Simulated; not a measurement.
# Bi2Pd4O10Mg2Rb2Ga2, revPBE: a self-consistent calculation at fixed positions

Program: an electronic-structure code (development build), plane waves with its own PAW datasets. The cell is a stack of two films. It was generated, and needn't be a real material.

## Input

Lengths are in Å, energies in eV and positions fractional. Keys for the starting density, mixing and convergence are left out.

```yaml
crystal:
  lattice:
    - [4.47721, -0.066075, -0.019807]
    - [0.10892, -7.318478, 0.034902]
    - [-0.053531, -0.057222, 12.420908]
  atoms:
    - { symbol: Bi, position: [0.432967, 0.023495, 0.060554] }
    - { symbol: Bi, position: [0.459237, 0.499159, 0.294412] }
    - { symbol: Pd, position: [0.88854, 0.773828, 0.436934], spin: 1.0 }
    - { symbol: Pd, position: [0.869876, 0.770487, 0.181509], spin: 1.0 }
    - { symbol: Pd, position: [0.919058, 0.274811, 0.178368], spin: 1.0 }
    - { symbol: Pd, position: [0.92402, 0.256612, 0.402116], spin: 1.0 }
    - { symbol: O, position: [0.124329, 0.740796, 0.059906] }
    - { symbol: O, position: [0.150718, 0.014806, 0.185568] }
    - { symbol: O, position: [0.135404, 0.285946, 0.049483] }
    - { symbol: O, position: [0.14453, 0.009025, 0.422383] }
    - { symbol: O, position: [0.660771, 0.813693, 0.288605] }
    - { symbol: O, position: [0.693754, 0.518897, 0.422344] }
    - { symbol: O, position: [0.620133, 0.232576, 0.290844] }
    - { symbol: O, position: [0.694953, 0.513868, 0.181099] }
    - { symbol: O, position: [0.421059, 0.997859, 0.29872] }
    - { symbol: O, position: [0.405508, 0.526951, 0.063276] }
    - { symbol: Mg, position: [0.832017, 0.70866, 0.625392] }
    - { symbol: Mg, position: [0.31918, 0.73238, 0.849032] }
    - { symbol: Rb, position: [0.317921, 0.353331, 0.637095] }
    - { symbol: Rb, position: [0.856719, 0.062065, 0.847981] }
    - { symbol: Ga, position: [0.311074, 0.902023, 0.628678] }
    - { symbol: Ga, position: [0.826698, 0.524493, 0.847727] }
kpoints:
  mp_grid: { grid: [4, 3, 2], shift: [0.0, 0.5, 0.0] }
magnetization:
  spin_polarized: true
scf:
  occupations: { method: gaussian, width: 0.0283 }
hamiltonian:
  pseudopotentials: { kind: paw }
  xc: revpbe
basis:
  ecutwfc: 420
```

## Result

- Free energy: -76353.7834 eV per cell, -3470.6265 eV per atom (its zero depends on the PAW datasets)
- Energy extrapolated to zero smearing: -76353.7809 eV per cell
- Valence electrons: 226
- k-points at the start of the run: 14
- Spin: collinear

Electrons near each atom are the smooth valence density's integral over a sphere (radii in Å: Bi 1.40, Pd 1.40, O 0.95, Mg 1.40, Rb 1.40, Ga 1.40). The spheres may overlap, only waves up to 11 Å⁻¹ are summed, and the values aren't ionic charges. The spin moments are the program's own, from other spheres that don't overlap.

| Atom | Electrons | Spin moment, μB |
|---|---|---|
| Bi 1 | 12.88 | 0.00 |
| Bi 2 | 13.80 | 0.00 |
| Pd 3 | 17.33 | -0.01 |
| Pd 4 | 18.33 | 0.01 |
| Pd 5 | 17.81 | 0.01 |
| Pd 6 | 17.43 | 0.03 |
| O 7 | 5.52 | 0.12 |
| O 8 | 5.62 | -0.16 |
| O 9 | 5.56 | 0.12 |
| O 10 | 5.45 | -0.21 |
| O 11 | 5.84 | 0.01 |
| O 12 | 5.75 | 0.01 |
| O 13 | 5.73 | -0.07 |
| O 14 | 5.92 | 0.11 |
| O 15 | 5.28 | -0.71 |
| O 16 | 5.23 | 1.11 |
| Mg 17 | 9.10 | 0.00 |
| Mg 18 | 8.86 | 0.00 |
| Rb 19 | 7.49 | 0.00 |
| Rb 20 | 7.51 | 0.00 |
| Ga 21 | 11.77 | -0.01 |
| Ga 22 | 11.73 | 0.01 |

Long-wave Fourier components of the smooth valence density, as its integral over the cell times exp(-iG·r), in electrons:

| h k l | d, Å | Re | Im |
|---|---|---|---|
| 0 0 1 | 12.420 | -3.20 | -59.6 |
| 0 1 0 | 7.316 | -0.59 | 17.0 |
| 0 1 1 | 6.330 | -18.2 | -6.25 |
| 0 1 -1 | 6.277 | 14.7 | -4.31 |
| 0 0 2 | 6.210 | -18.8 | -3.13 |
| 0 1 2 | 4.757 | 15.2 | -9.30 |
| 0 1 -2 | 4.712 | 3.78 | 14.2 |
| 1 0 0 | 4.476 | 23.8 | 21.4 |
| 1 0 -1 | 4.223 | -29.6 | -3.94 |
| 1 0 1 | 4.199 | 14.3 | -20.0 |
| 0 0 3 | 4.140 | -14.2 | -10.3 |
| 1 1 0 | 3.869 | -1.93 | -28.1 |
| 1 -1 0 | 3.768 | 9.36 | -20.9 |
| 1 1 -1 | 3.697 | 5.01 | 4.19 |

This state isn't known to be the ground state.
